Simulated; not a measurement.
# B2Ir3Cr, a composed functional: a self-consistent calculation at fixed positions

Program: an electronic-structure code (development build), plane waves with its own PAW datasets. The cell is a known structure type with other elements put in, at an estimated volume. It was generated, and needn't be a real material.

## Input

Lengths are in Å, energies in eV and positions fractional. Keys for the starting density, mixing and convergence are left out.

```yaml
crystal:
  lattice:
    - [5.0743, 0.0, 0.0]
    - [2.53715, -4.399321, 0.0]
    - [0.060922, 0.0, -2.908477]
  atoms:
    - { symbol: B, position: [0.333, 0.334, 0.0] }
    - { symbol: B, position: [0.667, 0.666, 0.0] }
    - { symbol: Ir, position: [0.5, 0.5, 0.5] }
    - { symbol: Ir, position: [0.0, 0.5, 0.5] }
    - { symbol: Ir, position: [0.5, 0.0, 0.5] }
    - { symbol: Cr, position: [0.0, 0.0, 0.0] }
kpoints:
  mp_grid: { grid: [4, 4, 6], shift: [0.0, 0.5, 0.5] }
magnetization:
  spin_polarized: false
scf:
  occupations: { method: gaussian, width: 0.0206 }
  lower_state_search: "off"
hamiltonian:
  pseudopotentials: { kind: paw }
  xc: { exchange: { rpbe: 0.56, b88: 0.44 }, correlation: lyp }
basis:
  ecutwfc: 420
```

## Result

- Free energy: -39531.3679 eV per cell, -6588.5613 eV per atom (its zero depends on the PAW datasets)
- Energy extrapolated to zero smearing: -39531.3675 eV per cell
- Valence electrons: 71
- k-points at the start of the run: 30
- Spin: not polarised

Electrons near each atom are the smooth valence density's integral over a sphere (radii in Å: B 1.15, Ir 1.40, Cr 1.40). The spheres may overlap, only waves up to 11 Å⁻¹ are summed, and the values aren't ionic charges.

| Atom | Electrons |
|---|---|
| B 1 | 3.94 |
| B 2 | 3.94 |
| Ir 3 | 16.98 |
| Ir 4 | 16.98 |
| Ir 5 | 16.96 |
| Cr 6 | 13.17 |

Long-wave Fourier components of the smooth valence density, as its integral over the cell times exp(-iG·r), in electrons:

| h k l | d, Å | Re | Im |
|---|---|---|---|
| 0 1 0 | 4.399 | -3.76 | 0.00 |
| 1 0 0 | 4.395 | -3.72 | 0.00 |
| 1 1 0 | 4.395 | -3.72 | 0.00 |
| 0 0 1 | 2.909 | -17.1 | 0.00 |
| 1 2 0 | 2.539 | 2.04 | 0.00 |
| 1 -1 0 | 2.539 | 2.04 | 0.00 |
| 2 1 0 | 2.537 | 2.06 | 0.00 |
| 1 0 1 | 2.446 | 14.8 | 0.00 |
| 1 1 1 | 2.446 | 14.8 | 0.00 |
| 0 1 1 | 2.426 | 14.7 | 0.00 |
| 0 1 -1 | 2.426 | 14.7 | 0.00 |
| 1 0 -1 | 2.405 | 14.6 | 0.00 |
| 1 1 -1 | 2.405 | 14.6 | 0.00 |
| 0 2 0 | 2.200 | 26.8 | 0.00 |

This state isn't known to be the ground state.
